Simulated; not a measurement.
# SnCu, LDA: a self-consistent calculation at fixed positions

Program: an electronic-structure code (development build), plane waves with its own PAW datasets. The cell is a known structure type with other elements put in, at an estimated volume. It was generated, and needn't be a real material.

## Input

Lengths are in Å, energies in eV and positions fractional. Keys for the starting density, mixing and convergence are left out.

```yaml
crystal:
  lattice:
    - [3.28543095, 0.0, 0.0]
    - [0.0, 3.28543095, 0.0]
    - [0.0, 0.0, 3.28543095]
  atoms:
    - { symbol: Sn, position: [0.5, 0.5, 0.5] }
    - { symbol: Cu, position: [0.0, 0.0, 0.0], spin: 1, spin_axis: [1.0, 0.0, 0.0] }
kpoints:
  mp_grid: { grid: [6, 6, 6], shift: [0.5, 0.5, 0.5] }
magnetization:
  noncollinear: true
  spin_orbit: false
  spin_spiral: { q: [0.142857, 0.0, 0.0] }
scf:
  occupations: { method: fermi_dirac }
hamiltonian:
  pseudopotentials: { kind: paw }
  xc: lda
basis:
  ecutwfc: 420
```

## Result

- Free energy: -12434.7939 eV per cell, -6217.3970 eV per atom (its zero depends on the PAW datasets)
- Energy extrapolated to zero smearing: -12434.7847 eV per cell
- Valence electrons: 33
- k-points at the start of the run: 18
- Spin: spinor wavefunctions, with every site's spin moment under 0.01 μB

Electrons near each atom are the smooth valence density's integral over a sphere (radii in Å: Sn 1.40, Cu 1.40). The spheres may overlap, only waves up to 11 Å⁻¹ are summed, and the values aren't ionic charges.

| Atom | Electrons |
|---|---|
| Sn 1 | 12.21 |
| Cu 2 | 18.48 |

Long-wave Fourier components of the smooth valence density, as its integral over the cell times exp(-iG·r), in electrons:

| h k l | d, Å | Re | Im |
|---|---|---|---|
| 0 0 1 | 3.285 | 6.37 | 0.00 |
| 0 1 0 | 3.285 | 6.37 | 0.00 |
| 1 0 0 | 3.285 | 6.38 | 0.00 |
| 0 1 1 | 2.323 | 18.9 | 0.00 |
| 0 1 -1 | 2.323 | 18.9 | 0.00 |
| 1 0 1 | 2.323 | 18.9 | 0.00 |
| 1 0 -1 | 2.323 | 18.9 | 0.00 |
| 1 1 0 | 2.323 | 18.9 | 0.00 |
| 1 -1 0 | 2.323 | 18.9 | 0.00 |
| 1 1 1 | 1.897 | 6.04 | 0.00 |
| 1 1 -1 | 1.897 | 6.04 | 0.00 |
| 1 -1 1 | 1.897 | 6.04 | 0.00 |
| 1 -1 -1 | 1.897 | 6.04 | 0.00 |
| 0 0 2 | 1.643 | 13.4 | 0.00 |

This state isn't known to be the ground state.
